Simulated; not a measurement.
# In3Cr3Sm3, PBE +U: a self-consistent calculation at fixed positions

Program: an electronic-structure code (development build), plane waves with its own PAW datasets. The cell is a known structure type with other elements put in, at an estimated volume. It was generated, and needn't be a real material.

## Input

Lengths are in Å, energies in eV and positions fractional. Keys for the starting density, mixing and convergence are left out.

```yaml
crystal:
  lattice:
    - [3.77452144, 6.53765783, 0.0]
    - [-3.77452144, 6.53765783, 0.0]
    - [0.0, 0.0, 3.99623851]
  atoms:
    - { symbol: In, position: [0.74758, 0.25242, 0.0], spin: 0.0 }
    - { symbol: In, position: [0.25242, 0.0, 0.0], spin: 0.0 }
    - { symbol: In, position: [0.0, 0.74758, 0.0], spin: 0.0 }
    - { symbol: Cr, position: [0.0, 0.0, 0.5], spin: 3.0 }
    - { symbol: Cr, position: [0.3333, 0.3334, 0.0], spin: 3.0 }
    - { symbol: Cr, position: [0.6667, 0.6666, 0.0], spin: 3.0 }
    - { symbol: Sm, position: [0.40915, 0.59085, 0.5], spin: 5.0 }
    - { symbol: Sm, position: [0.59085, 0.0, 0.5], spin: 5.0 }
    - { symbol: Sm, position: [0.0, 0.40915, 0.5], spin: 5.0 }
kpoints:
  mp_grid: { grid: [3, 3, 5], shift: [0.0, 0.0, 0.5] }
magnetization:
  spin_polarized: true
scf:
  occupations: { method: fermi_dirac, width: 0.0542 }
hamiltonian:
  pseudopotentials: { kind: paw }
  xc: pbe
  hubbard:
    projectors: atomic
    sites:
      - { species: Cr, l: d, u_eff: 1.76 }
      - { species: Sm, l: f, u_eff: 3.64 }
basis:
  ecutwfc: 420
```

## Result

- Free energy: -51654.1245 eV per cell, -5739.3472 eV per atom (its zero depends on the PAW datasets)
- Energy extrapolated to zero smearing: -51654.0859 eV per cell
- Valence electrons: 129
- k-points at the start of the run: 23 (the crystal's symmetry wasn't imposed)
- Spin: collinear
- Total spin moment of the cell: about 5.6 μB

Electrons near each atom are the smooth valence density's integral over a sphere (radii in Å: In 1.40, Cr 1.40, Sm 1.40). The spheres may overlap, only waves up to 11 Å⁻¹ are summed, and the values aren't ionic charges. The spin moments are the program's own, from other spheres that don't overlap.

| Atom | Electrons | Spin moment, μB |
|---|---|---|
| In 1 | 11.66 | 0.02 |
| In 2 | 11.66 | 0.02 |
| In 3 | 11.66 | 0.02 |
| Cr 4 | 13.27 | -3.75 |
| Cr 5 | 13.19 | -3.82 |
| Cr 6 | 13.19 | -3.82 |
| Sm 7 | 13.92 | 5.71 |
| Sm 8 | 13.92 | 5.71 |
| Sm 9 | 13.92 | 5.71 |

Long-wave Fourier components of the smooth valence density, as its integral over the cell times exp(-iG·r), in electrons:

| h k l | d, Å | Re | Im |
|---|---|---|---|
| 0 1 0 | 6.538 | 1.63 | 0.00 |
| 1 0 0 | 6.538 | 1.65 | 0.00 |
| 1 1 0 | 6.538 | 1.65 | 0.00 |
| 0 0 1 | 3.996 | 5.92 | 0.00 |
| 1 -1 0 | 3.775 | 9.35 | 2.78 |
| 1 2 0 | 3.775 | 9.35 | 2.78 |
| 2 1 0 | 3.775 | 9.35 | -2.78 |
| 0 1 1 | 3.410 | -5.49 | 0.00 |
| 0 1 -1 | 3.410 | -5.49 | 0.00 |
| 1 0 1 | 3.410 | -5.47 | 0.00 |
| 1 0 -1 | 3.410 | -5.47 | 0.00 |
| 1 1 1 | 3.410 | -5.47 | 0.00 |
| 1 1 -1 | 3.410 | -5.47 | 0.00 |
| 0 2 0 | 3.269 | 9.26 | 0.00 |

This state isn't known to be the ground state. An open f shell has many self-consistent states, and a run often ends in a higher one.
